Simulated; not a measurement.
# Ca2B12, PBE: a self-consistent calculation at fixed positions

Program: an electronic-structure code (development build), plane waves with its own PAW datasets. The cell is a slab in vacuum. It was generated, and needn't be a real material.

## Input

Lengths are in Å, energies in eV and positions fractional. Keys for the starting density, mixing and convergence are left out.

```yaml
crystal:
  lattice:
    - [4.277317, 0.0, 0.0]
    - [0.110966, -4.243405, 0.0]
    - [0.0, 0.0, 15.894416]
  atoms:
    - { symbol: Ca, position: [0.98207, 0.980196, 0.102968] }
    - { symbol: Ca, position: [0.011998, 0.01611, 0.355479] }
    - { symbol: B, position: [0.510946, 0.214249, 0.226572] }
    - { symbol: B, position: [0.504949, 0.198453, 0.507455] }
    - { symbol: B, position: [0.515441, 0.793747, 0.236293] }
    - { symbol: B, position: [0.524235, 0.808419, 0.513468] }
    - { symbol: B, position: [0.231126, 0.527493, 0.231883] }
    - { symbol: B, position: [0.174179, 0.44823, 0.498377] }
    - { symbol: B, position: [0.768355, 0.456604, 0.232381] }
    - { symbol: B, position: [0.772636, 0.473162, 0.49828] }
    - { symbol: B, position: [0.477032, 0.571277, 0.143222] }
    - { symbol: B, position: [0.504925, 0.467533, 0.398806] }
    - { symbol: B, position: [0.500961, 0.46888, 0.041062] }
    - { symbol: B, position: [0.518343, 0.532308, 0.308086] }
kpoints:
  mp_grid: { grid: [4, 4, 1], shift: [0.5, 0.5, 0.0] }
magnetization:
  spin_polarized: false
scf:
  occupations: { method: fermi_dirac }
  lower_state_search: "off"
hamiltonian:
  pseudopotentials: { kind: paw }
  xc: pbe
basis:
  ecutwfc: 420
```

## Result

- Free energy: -5497.6593 eV per cell, -392.6899 eV per atom (its zero depends on the PAW datasets)
- Energy extrapolated to zero smearing: -5497.5569 eV per cell
- Valence electrons: 56
- k-points at the start of the run: 8
- Spin: not polarised

Electrons near each atom are the smooth valence density's integral over a sphere (radii in Å: Ca 1.40, B 1.15). The spheres may overlap, only waves up to 11 Å⁻¹ are summed, and the values aren't ionic charges.

| Atom | Electrons |
|---|---|
| Ca 1 | 8.32 |
| Ca 2 | 8.33 |
| B 3 | 3.44 |
| B 4 | 3.18 |
| B 5 | 3.64 |
| B 6 | 2.73 |
| B 7 | 3.38 |
| B 8 | 2.79 |
| B 9 | 3.54 |
| B 10 | 3.19 |
| B 11 | 3.26 |
| B 12 | 3.05 |
| B 13 | 2.41 |
| B 14 | 3.99 |

Long-wave Fourier components of the smooth valence density, as its integral over the cell times exp(-iG·r), in electrons:

| h k l | d, Å | Re | Im |
|---|---|---|---|
| 0 0 1 | 15.894 | -7.31 | -32.2 |
| 0 0 2 | 7.947 | 0.93 | -2.48 |
| 0 0 3 | 5.298 | -5.71 | -4.48 |
| 1 0 0 | 4.276 | -0.59 | 1.32 |
| 0 1 0 | 4.243 | 0.46 | -0.80 |
| 1 0 1 | 4.129 | 2.93 | -1.11 |
| 1 0 -1 | 4.129 | 2.15 | 1.26 |
| 0 1 1 | 4.100 | 3.08 | 0.72 |
| 0 1 -1 | 4.100 | 2.16 | 3.85 |
| 0 0 4 | 3.974 | 0.59 | -5.63 |
| 1 0 2 | 3.765 | 1.49 | 1.46 |
| 1 0 -2 | 3.765 | -0.29 | -0.35 |
| 0 1 2 | 3.743 | 2.24 | -1.60 |
| 0 1 -2 | 3.743 | -1.81 | -1.39 |

This state isn't known to be the ground state.
